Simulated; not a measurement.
# Sn8Pt2, a composed functional: a self-consistent calculation at fixed positions

Program: an electronic-structure code (development build), plane waves with its own PAW datasets. The cell is a known structure type with other elements put in, at an estimated volume. It was generated, and needn't be a real material.

## Input

Lengths are in Å, energies in eV and positions fractional. Keys for the starting density, mixing and convergence are left out.

```yaml
crystal:
  lattice:
    - [-6.544674, 0.0, 0.0]
    - [0.0, -6.548493, 0.0]
    - [0.0, 3.274246, 5.882257]
  atoms:
    - { symbol: Sn, position: [0.8361, 0.7813, 0.2416] }
    - { symbol: Sn, position: [0.1639, 0.4603, 0.2416] }
    - { symbol: Sn, position: [0.6639, 0.2813, 0.2416] }
    - { symbol: Sn, position: [0.3361, 0.9603, 0.2416] }
    - { symbol: Pt, position: [0.0, 0.0, 0.0] }
    - { symbol: Pt, position: [0.5, 0.5, 0.0] }
    - { symbol: Sn, position: [0.6688, 0.6949, 0.7182] }
    - { symbol: Sn, position: [0.3312, 0.0233, 0.7182] }
    - { symbol: Sn, position: [0.8312, 0.1949, 0.7182] }
    - { symbol: Sn, position: [0.1688, 0.5233, 0.7182] }
kpoints:
  mp_grid: { grid: [2, 2, 2], shift: [0, 0, 0] }
magnetization:
  spin_polarized: false
scf:
  occupations: { method: fermi_dirac }
hamiltonian:
  pseudopotentials: { kind: paw }
  xc: { preset: r2scan0, exx: 0.109 }
basis:
  ecutwfc: 500
```

## Result

The hybrid ran on the mesh above. Its free energy and density were then corrected to a 3×3×3 mesh, by adding the change that an r2SCAN run showed between the two meshes.

- Free energy: -73381.0725 eV per cell, -7338.1073 eV per atom (its zero depends on the PAW datasets)
- Valence electrons: 148
- k-points at the start of the run: 6
- Spin: not polarised

Electrons near each atom are the smooth valence density's integral over a sphere (radii in Å: Sn 1.40, Pt 1.40). The spheres may overlap, only waves up to 11 Å⁻¹ are summed, and the values aren't ionic charges.

| Atom | Electrons |
|---|---|
| Sn 1 | 12.17 |
| Sn 2 | 12.17 |
| Sn 3 | 12.17 |
| Sn 4 | 12.17 |
| Pt 5 | 16.98 |
| Pt 6 | 16.98 |
| Sn 7 | 12.13 |
| Sn 8 | 12.13 |
| Sn 9 | 12.13 |
| Sn 10 | 12.13 |

Long-wave Fourier components of the smooth valence density, as its integral over the cell times exp(-iG·r), in electrons:

| h k l | d, Å | Re | Im |
|---|---|---|---|
| 0 0 1 | 5.882 | 24.5 | -0.90 |
| 1 1 0 | 4.308 | 13.1 | -0.22 |
| 1 1 -1 | 4.308 | 13.1 | 0.22 |
| 1 -1 0 | 4.308 | 13.1 | 0.22 |
| 1 -1 1 | 4.308 | 13.1 | -0.22 |
| 0 2 -1 | 3.274 | -8.00 | 0.00 |
| 2 0 0 | 3.272 | -11.0 | 0.00 |
| 1 1 -2 | 2.992 | 34.7 | -2.97 |
| 1 -1 2 | 2.992 | 34.7 | 2.97 |
| 1 1 1 | 2.992 | 34.7 | 2.97 |
| 1 -1 -1 | 2.992 | 34.7 | -2.97 |
| 0 0 2 | 2.941 | -39.8 | -15.8 |
| 1 2 -1 | 2.928 | 0.16 | 0.00 |
| 1 -2 1 | 2.928 | -0.16 | 0.00 |

This state isn't known to be the ground state.
